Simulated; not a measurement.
# K2H8Ag2, a composed functional: a self-consistent calculation at fixed positions

Program: an electronic-structure code (development build), plane waves with its own PAW datasets. The cell is a known structure type with other elements put in, at an estimated volume, with no exact symmetry. It was generated, and needn't be a real material.

## Input

Lengths are in Å, energies in eV and positions fractional. Keys for the starting density, mixing and convergence are left out.

```yaml
crystal:
  lattice:
    - [5.13918053, 0.06327413, 0.00996268]
    - [-1.4186694, 6.61971352, -0.0856457]
    - [-0.02607676, -1.66967335, 5.10858318]
  atoms:
    - { symbol: K, position: [0.181788, 0.786709, 0.439241] }
    - { symbol: K, position: [0.801347, 0.166586, 0.508005] }
    - { symbol: H, position: [0.086531, 0.08764, 0.063694] }
    - { symbol: H, position: [0.940922, 0.898673, 0.943347] }
    - { symbol: H, position: [0.296191, 0.248778, 0.726848] }
    - { symbol: H, position: [0.698792, 0.763619, 0.285055] }
    - { symbol: H, position: [0.530734, 0.215793, 0.110129] }
    - { symbol: H, position: [0.453291, 0.77259, 0.900266] }
    - { symbol: H, position: [0.192978, 0.448415, 0.125739] }
    - { symbol: H, position: [0.765265, 0.518454, 0.872665] }
    - { symbol: Ag, position: [0.2256, 0.224468, 0.018638] }
    - { symbol: Ag, position: [0.726185, 0.746778, 0.958767] }
kpoints:
  mp_grid: { grid: [4, 3, 4], shift: [0.0, 0.5, 0.0] }
magnetization:
  spin_polarized: false
scf:
  occupations: { method: fermi_dirac }
  lower_state_search: "off"
hamiltonian:
  pseudopotentials: { kind: paw }
  xc: { exchange: r2scan, correlation: pbe }
basis:
  ecutwfc: 500
```

## Result

- Free energy: -18408.7052 eV per cell, -1534.0588 eV per atom (its zero depends on the PAW datasets)
- Energy extrapolated to zero smearing: -18408.6414 eV per cell
- Valence electrons: 64
- k-points at the start of the run: 26
- Spin: not polarised

Electrons near each atom are the smooth valence density's integral over a sphere (radii in Å: K 1.40, H 0.66, Ag 1.40). The spheres may overlap, only waves up to 11 Å⁻¹ are summed, and the values aren't ionic charges.

| Atom | Electrons |
|---|---|
| K 1 | 7.84 |
| K 2 | 7.85 |
| H 3 | 1.39 |
| H 4 | 0.86 |
| H 5 | 0.67 |
| H 6 | 0.65 |
| H 7 | 0.64 |
| H 8 | 0.73 |
| H 9 | 0.75 |
| H 10 | 0.71 |
| Ag 11 | 18.95 |
| Ag 12 | 18.82 |

Long-wave Fourier components of the smooth valence density, as its integral over the cell times exp(-iG·r), in electrons:

| h k l | d, Å | Re | Im |
|---|---|---|---|
| 0 1 0 | 6.283 | 7.93 | 0.90 |
| 0 0 1 | 5.087 | 22.2 | -0.06 |
| 1 0 0 | 5.024 | 4.72 | 0.11 |
| 0 1 -1 | 4.779 | 0.76 | 0.45 |
| 1 -1 0 | 4.402 | 23.8 | 2.65 |
| 1 0 -1 | 3.715 | 3.49 | 0.54 |
| 1 -1 1 | 3.630 | 34.9 | 3.90 |
| 1 1 0 | 3.574 | -17.2 | -4.54 |
| 1 0 1 | 3.449 | -10.2 | -2.72 |
| 0 1 1 | 3.447 | -4.52 | -1.28 |
| 1 1 -1 | 3.316 | -36.7 | -5.26 |
| 0 2 -1 | 3.168 | -17.6 | -1.84 |
| 0 2 0 | 3.141 | -33.6 | -6.46 |
| 1 -1 -1 | 3.091 | 33.5 | -2.71 |

This state isn't known to be the ground state.
